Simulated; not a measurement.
# Nd2Se2Pd4, r2SCAN: a self-consistent calculation at fixed positions

Program: an electronic-structure code (development build), plane waves with its own PAW datasets. The cell is a known structure type with other elements put in, at an estimated volume. It was generated, and needn't be a real material.

## Input

Lengths are in Å, energies in eV and positions fractional. Keys for the starting density, mixing and convergence are left out.

```yaml
crystal:
  lattice:
    - [3.759577, 0.0, 0.0]
    - [1.879789, -11.0389, 0.0]
    - [0.0, 0.0, -3.761344]
  atoms:
    - { symbol: Nd, position: [0.17718, 0.64564, 0.75] }
    - { symbol: Nd, position: [0.82282, 0.35436, 0.25] }
    - { symbol: Se, position: [0.29623, 0.40754, 0.75] }
    - { symbol: Se, position: [0.70377, 0.59246, 0.25] }
    - { symbol: Pd, position: [0.92738, 0.14524, 0.75] }
    - { symbol: Pd, position: [0.07262, 0.85476, 0.25] }
    - { symbol: Pd, position: [0.57285, 0.8543, 0.75] }
    - { symbol: Pd, position: [0.42715, 0.1457, 0.25] }
kpoints:
  mp_grid: { grid: [5, 2, 5], shift: [0.0, 0.5, 0.0] }
magnetization:
  spin_polarized: false
scf:
  occupations: { method: fermi_dirac }
  lower_state_search: standard
hamiltonian:
  pseudopotentials: { kind: paw }
  xc: r2scan
basis:
  ecutwfc: 500
```

## Result

- Free energy: -53589.2481 eV per cell, -6698.6560 eV per atom (its zero depends on the PAW datasets)
- Energy extrapolated to zero smearing: -53588.9006 eV per cell
- Valence electrons: 132
- k-points at the start of the run: 15
- Spin: not polarised

Electrons near each atom are the smooth valence density's integral over a sphere (radii in Å: Nd 1.40, Se 1.40, Pd 1.40). The spheres may overlap, only waves up to 11 Å⁻¹ are summed, and the values aren't ionic charges.

| Atom | Electrons |
|---|---|
| Nd 1 | 11.84 |
| Nd 2 | 11.84 |
| Se 3 | 15.50 |
| Se 4 | 15.50 |
| Pd 5 | 17.25 |
| Pd 6 | 17.25 |
| Pd 7 | 17.24 |
| Pd 8 | 17.24 |

Long-wave Fourier components of the smooth valence density, as its integral over the cell times exp(-iG·r), in electrons:

| h k l | d, Å | Re | Im |
|---|---|---|---|
| 0 1 0 | 11.039 | 0.65 | 0.00 |
| 0 2 0 | 5.519 | -10.4 | 0.00 |
| 1 0 0 | 3.706 | 0.22 | 0.00 |
| 1 1 0 | 3.706 | 0.21 | 0.00 |
| 0 3 0 | 3.680 | -30.1 | 0.00 |
| 0 1 1 | 3.560 | 0.65 | 0.00 |
| 0 1 -1 | 3.560 | -0.65 | 0.00 |
| 1 -1 0 | 3.348 | 3.42 | 0.00 |
| 1 2 0 | 3.348 | 3.42 | 0.00 |
| 0 2 1 | 3.108 | -7.27 | 0.00 |
| 0 2 -1 | 3.108 | 7.27 | 0.00 |
| 1 -2 0 | 2.862 | -11.7 | 0.00 |
| 1 3 0 | 2.862 | -11.7 | 0.00 |
| 0 4 0 | 2.760 | -61.9 | 0.00 |

This state isn't known to be the ground state.
